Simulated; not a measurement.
# Sr2GaTaO6, PBE: a self-consistent calculation at fixed positions

Program: an electronic-structure code (development build), plane waves with its own PAW datasets. The cell is a slab in vacuum. It was generated, and needn't be a real material.

## Input

Lengths are in Å, energies in eV and positions fractional. Keys for the starting density, mixing and convergence are left out.

```yaml
crystal:
  lattice:
    - [5.389416, 0.0, 0.0]
    - [2.812161, -4.843271, 0.0]
    - [0.0, 0.0, 15.130954]
  atoms:
    - { symbol: Sr, position: [0.046871, 0.071045, 0.183537] }
    - { symbol: Sr, position: [0.721169, 0.716597, 0.041547] }
    - { symbol: Ga, position: [0.745227, 0.732139, 0.261168] }
    - { symbol: Ta, position: [0.383205, 0.393832, 0.116251] }
    - { symbol: O, position: [0.688498, 0.211383, 0.043572] }
    - { symbol: O, position: [0.058933, 0.557677, 0.19186] }
    - { symbol: O, position: [0.175623, 0.249438, 0.032169] }
    - { symbol: O, position: [0.221557, 0.70802, 0.046552] }
    - { symbol: O, position: [0.5644, 0.541296, 0.204187] }
    - { symbol: O, position: [0.560419, 0.041708, 0.185594] }
kpoints:
  mp_grid: { grid: [4, 4, 1], shift: [0.5, 0.5, 0.0] }
magnetization:
  spin_polarized: false
scf:
  occupations: { method: fermi_dirac }
  lower_state_search: "off"
hamiltonian:
  pseudopotentials: { kind: paw }
  xc: pbe
basis:
  ecutwfc: 420
```

## Result

- Free energy: -24214.0498 eV per cell, -2421.4050 eV per atom (its zero depends on the PAW datasets)
- Energy extrapolated to zero smearing: -24213.9592 eV per cell
- Valence electrons: 82
- k-points at the start of the run: 8
- Spin: not polarised

Electrons near each atom are the smooth valence density's integral over a sphere (radii in Å: Sr 1.40, Ga 1.40, Ta 1.40, O 0.95). The spheres may overlap, only waves up to 11 Å⁻¹ are summed, and the values aren't ionic charges.

| Atom | Electrons |
|---|---|
| Sr 1 | 8.05 |
| Sr 2 | 8.01 |
| Ga 3 | 12.73 |
| Ta 4 | 12.54 |
| O 5 | 5.72 |
| O 6 | 5.83 |
| O 7 | 5.53 |
| O 8 | 5.71 |
| O 9 | 5.69 |
| O 10 | 5.75 |

Long-wave Fourier components of the smooth valence density, as its integral over the cell times exp(-iG·r), in electrons:

| h k l | d, Å | Re | Im |
|---|---|---|---|
| 0 0 1 | 15.131 | 45.2 | -53.5 |
| 0 0 2 | 7.566 | -6.90 | -40.0 |
| 0 0 3 | 5.044 | -7.48 | -3.37 |
| 0 1 0 | 4.843 | -9.11 | 5.05 |
| 1 1 0 | 4.758 | -9.93 | 7.16 |
| 1 0 0 | 4.661 | -5.57 | 6.14 |
| 0 1 1 | 4.613 | 1.36 | 1.16 |
| 0 1 -1 | 4.613 | -12.2 | -10.7 |
| 1 1 1 | 4.539 | 4.25 | 15.7 |
| 1 1 -1 | 4.539 | -3.61 | -1.68 |
| 1 0 1 | 4.454 | 3.79 | -0.30 |
| 1 0 -1 | 4.454 | -11.1 | -8.06 |
| 0 1 2 | 4.079 | -6.45 | -4.84 |
| 0 1 -2 | 4.079 | 6.45 | -15.6 |

This state isn't known to be the ground state.
